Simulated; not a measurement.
# S2CuSc, revPBE with spin-orbit coupling: a self-consistent calculation at fixed positions

Program: an electronic-structure code (development build), plane waves with its own PAW datasets. The cell matches entry 1527295 of the Crystallography Open Database, at 1.050 times its volume per atom.

## Input

Lengths are in Å, energies in eV and positions fractional. Keys for the starting density, mixing and convergence are left out.

```yaml
crystal:
  lattice:
    - [1.896997, 3.285693, 0.0]
    - [-1.896997, 3.285693, 0.0]
    - [0.0, 0.0, 6.197138]
  atoms:
    - { symbol: S, position: [0.3333, 0.3334, 0.776] }
    - { symbol: S, position: [0.6667, 0.6666, 0.2542] }
    - { symbol: Cu, position: [0.3333, 0.3334, 0.4126], spin: 1, spin_axis: [0.0, 0.0, 1.0] }
    - { symbol: Sc, position: [0.0, 0.0, 0.0] }
kpoints:
  mp_grid: { grid: [6, 6, 3], shift: [0.0, 0.0, 0.5] }
magnetization:
  noncollinear: true
  spin_orbit: true
scf:
  occupations: { method: fermi_dirac, width: 0.0456 }
hamiltonian:
  pseudopotentials: { kind: paw_fr }
  xc: revpbe
basis:
  ecutwfc: 420
```

## Result

- Free energy: -10582.3965 eV per cell, -2645.5991 eV per atom (its zero depends on the PAW datasets)
- Energy extrapolated to zero smearing: -10582.3965 eV per cell
- Valence electrons: 42
- k-points at the start of the run: 57
- Spin: spinor wavefunctions, with every site's spin moment under 0.01 μB

Electrons near each atom are the smooth valence density's integral over a sphere (radii in Å: S 1.32, Cu 1.40, Sc 1.40). The spheres may overlap, only waves up to 11 Å⁻¹ are summed, and the values aren't ionic charges.

| Atom | Electrons |
|---|---|
| S 1 | 5.44 |
| S 2 | 5.47 |
| Cu 3 | 18.61 |
| Sc 4 | 9.45 |

Long-wave Fourier components of the smooth valence density, as its integral over the cell times exp(-iG·r), in electrons:

| h k l | d, Å | Re | Im |
|---|---|---|---|
| 0 0 1 | 6.197 | -5.11 | -9.20 |
| 0 1 0 | 3.286 | -3.93 | -13.1 |
| 1 1 0 | 3.286 | -3.91 | 13.1 |
| 1 0 0 | 3.286 | -3.91 | -13.1 |
| 0 0 2 | 3.099 | 7.73 | 14.2 |
| 0 1 1 | 2.903 | 9.81 | 13.9 |
| 0 1 -1 | 2.903 | 14.2 | 6.41 |
| 1 1 1 | 2.903 | 14.2 | -6.42 |
| 1 1 -1 | 2.903 | 9.81 | -13.9 |
| 1 0 1 | 2.903 | 9.81 | 13.9 |
| 1 0 -1 | 2.903 | 14.2 | 6.42 |
| 0 1 2 | 2.254 | 13.2 | -10.7 |
| 0 1 -2 | 2.254 | -6.81 | 0.82 |
| 1 0 2 | 2.254 | 13.2 | -10.7 |

This state isn't known to be the ground state.
